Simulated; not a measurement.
# Br7Na4Sc2, r2SCAN: a self-consistent calculation at fixed positions

Program: an electronic-structure code (development build), plane waves with its own PAW datasets. The cell is a crystal's, with a point defect. It was generated, and needn't be a real material.

## Input

Lengths are in Å, energies in eV and positions fractional. Keys for the starting density, mixing and convergence are left out.

```yaml
crystal:
  lattice:
    - [7.377851, -0.01986, 0.178732]
    - [-0.033988, 12.626225, -0.145005]
    - [0.099554, -0.047194, 4.139173]
  atoms:
    - { symbol: Br, position: [0.122302, 0.192769, 0.995925] }
    - { symbol: Br, position: [0.87736, 0.803295, 0.995959] }
    - { symbol: Br, position: [0.376166, 0.693577, 0.9865] }
    - { symbol: Na, position: [0.41648, 0.178003, 0.478035] }
    - { symbol: Na, position: [0.576234, 0.818951, 0.505541] }
    - { symbol: Na, position: [0.910055, 0.314766, 0.495136] }
    - { symbol: Na, position: [0.088713, 0.679671, 0.501209] }
    - { symbol: Sc, position: [0.001984, 0.001865, 0.002967] }
    - { symbol: Sc, position: [0.499569, 0.497572, 0.994957] }
    - { symbol: Br, position: [0.25278, 0.951797, 0.514344] }
    - { symbol: Br, position: [0.749259, 0.045795, 0.502507] }
    - { symbol: Br, position: [0.735679, 0.546927, 0.504442] }
    - { symbol: Br, position: [0.25492, 0.455521, 0.49878] }
kpoints:
  mp_grid: { grid: [3, 2, 4], shift: [0.0, 0.0, 0.5] }
magnetization:
  spin_polarized: false
scf:
  occupations: { method: methfessel_paxton, width: 0.2987 }
  lower_state_search: "off"
hamiltonian:
  pseudopotentials: { kind: paw }
  xc: r2scan
total_charge: -1
basis:
  ecutwfc: 500
```

## Result

- Free energy: -29798.9302 eV per cell, -2292.2254 eV per atom (its zero depends on the PAW datasets)
- Energy extrapolated to zero smearing: -29798.9289 eV per cell
- Valence electrons: 108
- k-points at the start of the run: 12
- Spin: not polarised

Electrons near each atom are the smooth valence density's integral over a sphere (radii in Å: Br 1.40, Na 1.40, Sc 1.40). The spheres may overlap, only waves up to 11 Å⁻¹ are summed, and the values aren't ionic charges.

| Atom | Electrons |
|---|---|
| Br 1 | 6.20 |
| Br 2 | 6.19 |
| Br 3 | 6.21 |
| Na 4 | 8.19 |
| Na 5 | 8.21 |
| Na 6 | 8.18 |
| Na 7 | 8.20 |
| Sc 8 | 9.58 |
| Sc 9 | 9.49 |
| Br 10 | 6.18 |
| Br 11 | 6.16 |
| Br 12 | 6.18 |
| Br 13 | 6.17 |

Long-wave Fourier components of the smooth valence density, as its integral over the cell times exp(-iG·r), in electrons:

| h k l | d, Å | Re | Im |
|---|---|---|---|
| 0 1 0 | 12.624 | 2.46 | 6.04 |
| 1 0 0 | 7.371 | 2.93 | -4.53 |
| 1 -1 0 | 6.378 | 14.6 | 5.21 |
| 1 1 0 | 6.353 | 9.17 | -2.94 |
| 0 2 0 | 6.312 | 3.70 | -4.34 |
| 1 -2 0 | 4.805 | 4.27 | 0.63 |
| 1 2 0 | 4.784 | -10.9 | 3.63 |
| 0 3 0 | 4.208 | -4.01 | -2.43 |
| 0 0 1 | 4.135 | -18.0 | 0.39 |
| 0 1 -1 | 3.956 | 3.08 | 3.94 |
| 0 1 1 | 3.903 | -0.64 | 3.15 |
| 2 0 0 | 3.686 | 12.9 | 3.73 |
| 1 0 1 | 3.683 | 3.68 | -2.60 |
| 1 -3 0 | 3.662 | 30.1 | -3.58 |

This state isn't known to be the ground state.
